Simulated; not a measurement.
# Pb3LuAs2Mn2Rb2, r2SCAN +U: a self-consistent calculation at fixed positions

Program: an electronic-structure code (development build), plane waves with its own PAW datasets. The cell is a stack of two films. It was generated, and needn't be a real material.

## Input

Lengths are in Å, energies in eV and positions fractional. Keys for the starting density, mixing and convergence are left out.

```yaml
crystal:
  lattice:
    - [4.54419, -0.015668, 0.068039]
    - [-0.015668, 4.553389, 0.041427]
    - [0.194525, 0.118442, 13.505936]
  atoms:
    - { symbol: Pb, position: [0.51154, 0.155878, 0.107353] }
    - { symbol: Pb, position: [0.428493, 0.68037, 0.295707] }
    - { symbol: Pb, position: [0.910343, 0.6565, 0.098027] }
    - { symbol: Lu, position: [0.939133, 0.140943, 0.289382] }
    - { symbol: As, position: [0.476175, 0.473697, 0.816361] }
    - { symbol: As, position: [0.002934, 0.986046, 0.613696] }
    - { symbol: Mn, position: [0.454541, 0.933482, 0.718267], spin: 4.5 }
    - { symbol: Mn, position: [0.966075, 0.397071, 0.692378], spin: -4.5 }
    - { symbol: Rb, position: [0.454763, 0.43436, 0.504497] }
    - { symbol: Rb, position: [0.943587, 0.998256, 0.925239] }
kpoints:
  mp_grid: { grid: [4, 4, 2], shift: [0.5, 0.0, 0.5] }
magnetization:
  spin_polarized: true
scf:
  occupations: { method: fermi_dirac, width: 0.0132 }
hamiltonian:
  pseudopotentials: { kind: paw }
  xc: r2scan
  hubbard:
    projectors: all-electron-ortho-atomic
    sites: [{ species: Mn, l: d, u_eff: 3.95 }]
basis:
  ecutwfc: 500
```

## Result

- Free energy: -74598.2523 eV per cell, -7459.8252 eV per atom (its zero depends on the PAW datasets)
- Energy extrapolated to zero smearing: -74598.2515 eV per cell
- Valence electrons: 145
- k-points at the start of the run: 16
- Spin: collinear
- Total spin moment of the cell: about 0.0 μB

Electrons near each atom are the smooth valence density's integral over a sphere (radii in Å: Pb 1.40, Lu 1.40, As 1.40, Mn 1.40, Rb 1.40). The spheres may overlap, only waves up to 11 Å⁻¹ are summed, and the values aren't ionic charges. The spin moments are the program's own, from other spheres that don't overlap.

| Atom | Electrons | Spin moment, μB |
|---|---|---|
| Pb 1 | 12.14 | 0.00 |
| Pb 2 | 12.18 | 0.00 |
| Pb 3 | 12.14 | 0.01 |
| Lu 4 | 22.74 | 0.00 |
| As 5 | 14.13 | -0.03 |
| As 6 | 14.40 | 0.01 |
| Mn 7 | 13.96 | 4.34 |
| Mn 8 | 14.12 | -4.05 |
| Rb 9 | 7.53 | -0.01 |
| Rb 10 | 7.57 | 0.00 |

Long-wave Fourier components of the smooth valence density, as its integral over the cell times exp(-iG·r), in electrons:

| h k l | d, Å | Re | Im |
|---|---|---|---|
| 0 0 1 | 13.500 | -2.39 | 2.47 |
| 0 0 2 | 6.750 | -41.9 | -18.1 |
| 0 1 0 | 4.553 | 10.7 | -12.2 |
| 1 0 0 | 4.543 | 8.34 | 6.83 |
| 0 0 3 | 4.500 | 22.1 | -0.05 |
| 1 0 1 | 4.344 | 0.16 | -2.08 |
| 0 1 1 | 4.338 | -7.86 | -3.45 |
| 0 1 -1 | 4.291 | -0.87 | 11.2 |
| 1 0 -1 | 4.268 | -17.0 | 16.1 |
| 1 0 2 | 3.821 | 4.79 | -12.8 |
| 0 1 2 | 3.806 | -1.57 | -2.85 |
| 0 1 -2 | 3.743 | -4.77 | 17.2 |
| 1 0 -2 | 3.718 | -3.10 | 14.0 |
| 0 0 4 | 3.375 | 0.23 | -23.2 |

This state isn't known to be the ground state.
